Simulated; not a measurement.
# Ag2Ga2S4, PBEsol: a self-consistent calculation at fixed positions

Program: an electronic-structure code (development build), plane waves with its own PAW datasets. The cell is a known structure type with other elements put in, at an estimated volume. It was generated, and needn't be a real material.

## Input

Lengths are in Å, energies in eV and positions fractional. Keys for the starting density, mixing and convergence are left out.

```yaml
crystal:
  lattice:
    - [0.0, 5.498351, 0.0]
    - [5.498351, 0.0, 0.0]
    - [2.749176, 2.749176, -5.541838]
  atoms:
    - { symbol: Ag, position: [0.0, 0.0, 0.0] }
    - { symbol: Ag, position: [0.75, 0.25, 0.5] }
    - { symbol: Ga, position: [0.5, 0.5, 0.0] }
    - { symbol: Ga, position: [0.25, 0.75, 0.5] }
    - { symbol: S, position: [0.375, 0.35446, 0.75] }
    - { symbol: S, position: [0.64554, 0.125, 0.25] }
    - { symbol: S, position: [0.875, 0.89554, 0.75] }
    - { symbol: S, position: [0.10446, 0.625, 0.25] }
kpoints:
  mp_grid: { grid: [4, 4, 3], shift: [0.0, 0.0, 0.5] }
magnetization:
  spin_polarized: false
scf:
  occupations: { method: fermi_dirac }
  lower_state_search: "off"
hamiltonian:
  pseudopotentials: { kind: paw }
  xc: pbesol
basis:
  ecutwfc: 420
```

## Result

- Free energy: -26073.0219 eV per cell, -3259.1277 eV per atom (its zero depends on the PAW datasets)
- Energy extrapolated to zero smearing: -26073.0209 eV per cell
- Valence electrons: 88
- k-points at the start of the run: 17
- Spin: not polarised

Electrons near each atom are the smooth valence density's integral over a sphere (radii in Å: Ag 1.40, Ga 1.40, S 1.32). The spheres may overlap, only waves up to 11 Å⁻¹ are summed, and the values aren't ionic charges.

| Atom | Electrons |
|---|---|
| Ag 1 | 18.49 |
| Ag 2 | 18.49 |
| Ga 3 | 11.90 |
| Ga 4 | 11.90 |
| S 5 | 5.46 |
| S 6 | 5.46 |
| S 7 | 5.46 |
| S 8 | 5.46 |

Long-wave Fourier components of the smooth valence density, as its integral over the cell times exp(-iG·r), in electrons:

| h k l | d, Å | Re | Im |
|---|---|---|---|
| 0 1 1 | 4.926 | 5.91 | 5.91 |
| 1 0 1 | 4.926 | 5.91 | -5.91 |
| 0 1 0 | 4.926 | 5.91 | -5.91 |
| 1 0 0 | 4.926 | 5.91 | 5.91 |
| 1 1 2 | 3.183 | 44.8 | -11.4 |
| 1 -1 1 | 3.183 | 44.8 | 11.4 |
| 1 -1 -1 | 3.183 | 44.8 | -11.4 |
| 1 1 0 | 3.183 | 44.8 | 11.4 |
| 0 1 2 | 3.067 | 3.28 | -3.28 |
| 1 0 2 | 3.067 | 3.28 | 3.28 |
| 0 1 -1 | 3.067 | 3.28 | 3.28 |
| 1 0 -1 | 3.067 | 3.28 | -3.28 |
| 0 0 2 | 2.771 | 32.0 | 0.00 |
| 0 2 1 | 2.749 | 32.1 | 0.00 |

This state isn't known to be the ground state.
